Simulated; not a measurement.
# Sn2P2O6H2I, r2SCAN: a self-consistent calculation at fixed positions

Program: an electronic-structure code (development build), plane waves with its own PAW datasets. The cell is a crystal's, with a point defect. It was generated, and needn't be a real material.

## Input

Lengths are in Å, energies in eV and positions fractional. Keys for the starting density, mixing and convergence are left out.

```yaml
crystal:
  lattice:
    - [5.019846, -0.008912, 4.312098]
    - [3.810976, -6.677302, 0.005]
    - [2.605767, 0.01101, -4.333752]
  atoms:
    - { symbol: Sn, position: [0.756025, 0.260858, 0.80107] }
    - { symbol: Sn, position: [0.041865, 0.725371, 0.602728] }
    - { symbol: P, position: [0.349039, 0.275291, 0.249043] }
    - { symbol: P, position: [0.65347, 0.68799, 0.060782] }
    - { symbol: O, position: [0.588243, 0.151392, 0.16903] }
    - { symbol: O, position: [0.745933, 0.868835, 0.822958] }
    - { symbol: O, position: [0.153048, 0.432416, 0.979732] }
    - { symbol: O, position: [0.585126, 0.582424, 0.887229] }
    - { symbol: O, position: [0.37136, 0.424533, 0.502096] }
    - { symbol: O, position: [0.792705, 0.61513, 0.40352] }
    - { symbol: H, position: [0.253055, 0.151943, 0.375413] }
    - { symbol: H, position: [0.409569, 0.859083, 0.034334] }
    - { symbol: I, position: [0.190457, 0.925493, 0.184623] }
kpoints:
  mp_grid: { grid: [3, 3, 4], shift: [0.5, 0.0, 0.5] }
magnetization:
  spin_polarized: false
scf:
  occupations: { method: methfessel_paxton, width: 0.0592 }
  lower_state_search: "off"
hamiltonian:
  pseudopotentials: { kind: paw }
  xc: r2scan
basis:
  ecutwfc: 500
```

## Result

- Free energy: -24562.4001 eV per cell, -1889.4154 eV per atom (its zero depends on the PAW datasets)
- Energy extrapolated to zero smearing: -24562.4000 eV per cell
- Valence electrons: 93
- k-points at the start of the run: 18
- Spin: not polarised

Electrons near each atom are the smooth valence density's integral over a sphere (radii in Å: Sn 1.40, P 1.39, O 0.95, H 0.66, I 1.40). The spheres may overlap, only waves up to 11 Å⁻¹ are summed, and the values aren't ionic charges.

| Atom | Electrons |
|---|---|
| Sn 1 | 11.89 |
| Sn 2 | 11.90 |
| P 3 | 6.63 |
| P 4 | 7.02 |
| O 5 | 5.67 |
| O 6 | 5.50 |
| O 7 | 5.85 |
| O 8 | 5.90 |
| O 9 | 5.54 |
| O 10 | 5.71 |
| H 11 | 0.76 |
| H 12 | 0.75 |
| I 13 | 15.27 |

Long-wave Fourier components of the smooth valence density, as its integral over the cell times exp(-iG·r), in electrons:

| h k l | d, Å | Re | Im |
|---|---|---|---|
| 0 1 0 | 6.678 | -2.59 | 7.59 |
| 1 1 0 | 5.867 | 8.48 | 8.61 |
| 1 0 0 | 5.858 | 3.03 | 1.97 |
| 0 0 1 | 4.677 | 7.78 | 0.77 |
| 0 1 1 | 4.665 | 8.16 | -19.7 |
| 1 0 -1 | 4.326 | 13.7 | -0.85 |
| 1 2 0 | 3.681 | 13.9 | -10.4 |
| 1 1 1 | 3.675 | -6.44 | -8.16 |
| 1 -1 0 | 3.674 | -0.19 | -17.4 |
| 1 1 -1 | 3.639 | 11.6 | -16.4 |
| 1 -1 -1 | 3.623 | 10.6 | 14.3 |
| 0 2 0 | 3.339 | -7.10 | 5.77 |
| 0 1 -1 | 3.327 | 6.58 | 4.93 |
| 0 2 1 | 3.314 | 5.58 | -7.88 |

This state isn't known to be the ground state.
